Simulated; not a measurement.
# S3PdO, HSE06: a self-consistent calculation at fixed positions

Program: an electronic-structure code (development build), plane waves with its own PAW datasets. The cell is a known structure type with other elements put in, at an estimated volume. It was generated, and needn't be a real material.

## Input

Lengths are in Å, energies in eV and positions fractional. Keys for the starting density, mixing and convergence are left out.

```yaml
crystal:
  lattice:
    - [4.330174, 0.0, 0.0]
    - [0.0, 4.330174, 0.0]
    - [0.0, 0.0, 4.330174]
  atoms:
    - { symbol: S, position: [0.0, 0.5, 0.5] }
    - { symbol: S, position: [0.5, 0.0, 0.5] }
    - { symbol: S, position: [0.5, 0.5, 0.0] }
    - { symbol: Pd, position: [0.0, 0.0, 0.0], spin: 1.0 }
    - { symbol: O, position: [0.5, 0.5, 0.5] }
kpoints:
  mp_grid: { grid: [4, 4, 4], shift: [0, 0, 0] }
magnetization:
  spin_polarized: true
scf:
  occupations: { method: fermi_dirac }
hamiltonian:
  pseudopotentials: { kind: paw }
  xc: hse06
basis:
  ecutwfc: 420
```

## Result

- Free energy: -10241.5673 eV per cell, -2048.3135 eV per atom (its zero depends on the PAW datasets)
- Energy extrapolated to zero smearing: -10241.5367 eV per cell
- Valence electrons: 42
- k-points at the start of the run: 10
- Spin: collinear
- Total spin moment of the cell: about 3.0 μB

Electrons near each atom are the smooth valence density's integral over a sphere (radii in Å: S 1.32, Pd 1.40, O 0.95). The spheres may overlap, only waves up to 11 Å⁻¹ are summed, and the values aren't ionic charges. The spin moments are the program's own, from other spheres that don't overlap.

| Atom | Electrons | Spin moment, μB |
|---|---|---|
| S 1 | 4.95 | 0.47 |
| S 2 | 4.95 | 0.47 |
| S 3 | 4.95 | 0.47 |
| Pd 4 | 16.81 | 0.89 |
| O 5 | 5.51 | -0.06 |

Long-wave Fourier components of the smooth valence density, as its integral over the cell times exp(-iG·r), in electrons:

| h k l | d, Å | Re | Im |
|---|---|---|---|
| 0 0 1 | 4.330 | 5.48 | 0.00 |
| 0 1 0 | 4.330 | 5.48 | 0.00 |
| 1 0 0 | 4.330 | 5.48 | 0.00 |
| 0 1 1 | 3.062 | 13.5 | 0.00 |
| 0 1 -1 | 3.062 | 13.5 | 0.00 |
| 1 0 1 | 3.062 | 13.5 | 0.00 |
| 1 0 -1 | 3.062 | 13.5 | 0.00 |
| 1 1 0 | 3.062 | 13.5 | 0.00 |
| 1 -1 0 | 3.062 | 13.5 | 0.00 |
| 1 1 1 | 2.500 | 11.1 | 0.00 |
| 1 1 -1 | 2.500 | 11.1 | 0.00 |
| 1 -1 1 | 2.500 | 11.1 | 0.00 |
| 1 -1 -1 | 2.500 | 11.1 | 0.00 |
| 0 0 2 | 2.165 | 14.8 | 0.00 |

This state isn't known to be the ground state.
